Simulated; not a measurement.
# LuFe2O4, PBE +U: a self-consistent calculation at fixed positions

Program: an electronic-structure code (development build), plane waves with its own PAW datasets. The cell is strained, with displaced atoms. It was generated, and needn't be a real material.

## Input

Lengths are in Å, energies in eV and positions fractional. Keys for the starting density, mixing and convergence are left out.

```yaml
crystal:
  lattice:
    - [3.364962, 0.01894, 0.011947]
    - [-1.666079, 2.924865, -0.03839]
    - [0.018325, -2.047897, 8.424403]
  atoms:
    - { symbol: Lu, position: [0.983907, 0.006145, 0.007685] }
    - { symbol: Fe, position: [0.155845, 0.435511, 0.641067] }
    - { symbol: Fe, position: [0.773234, 0.541148, 0.349204] }
    - { symbol: O, position: [0.131561, 0.277788, 0.371998] }
    - { symbol: O, position: [0.842916, 0.768414, 0.625116] }
    - { symbol: O, position: [0.305322, 0.583367, 0.895577] }
    - { symbol: O, position: [0.694707, 0.427042, 0.139454] }
kpoints:
  mp_grid: { grid: [6, 6, 2], shift: [0.5, 0.5, 0.5] }
magnetization:
  spin_polarized: true
scf:
  occupations: { method: fermi_dirac }
hamiltonian:
  pseudopotentials: { kind: paw }
  xc: pbe
  hubbard: { projectors: atomic, sites: [{ species: Fe, l: d, u_eff: 1.93 }] }
basis:
  ecutwfc: 420
```

## Result

- Free energy: -25964.2595 eV per cell, -3709.1799 eV per atom (its zero depends on the PAW datasets)
- Energy extrapolated to zero smearing: -25964.2299 eV per cell
- Valence electrons: 81
- k-points at the start of the run: 36
- Spin: collinear
- Total spin moment of the cell: about 9.0 μB

Electrons near each atom are the smooth valence density's integral over a sphere (radii in Å: Lu 1.40, Fe 1.40, O 0.95). The spheres may overlap, only waves up to 11 Å⁻¹ are summed, and the values aren't ionic charges. The spin moments are the program's own, from other spheres that don't overlap.

| Atom | Electrons | Spin moment, μB |
|---|---|---|
| Lu 1 | 23.26 | 0.02 |
| Fe 2 | 15.72 | 3.42 |
| Fe 3 | 16.32 | 3.40 |
| O 4 | 5.76 | 0.35 |
| O 5 | 5.74 | 0.30 |
| O 6 | 5.78 | 0.08 |
| O 7 | 5.84 | 0.16 |

Long-wave Fourier components of the smooth valence density, as its integral over the cell times exp(-iG·r), in electrons:

| h k l | d, Å | Re | Im |
|---|---|---|---|
| 0 0 1 | 8.401 | 5.31 | -2.67 |
| 0 0 2 | 4.201 | 13.5 | -2.45 |
| 0 1 -1 | 2.921 | 27.7 | -0.67 |
| 1 0 0 | 2.912 | 27.1 | 3.88 |
| 1 -1 0 | 2.880 | 21.2 | 3.75 |
| 1 0 -1 | 2.860 | -10.9 | -2.32 |
| 0 1 0 | 2.844 | -12.0 | -1.89 |
| 1 -1 1 | 2.841 | -7.58 | -1.14 |
| 0 0 3 | 2.800 | 37.1 | 1.50 |
| 0 1 -2 | 2.682 | 23.3 | 3.05 |
| 1 0 1 | 2.654 | 21.7 | 2.48 |
| 1 -1 -1 | 2.621 | 29.2 | 3.88 |
| 1 0 -2 | 2.540 | 17.5 | 3.65 |
| 1 -1 2 | 2.536 | 21.9 | 5.04 |

This state isn't known to be the ground state.
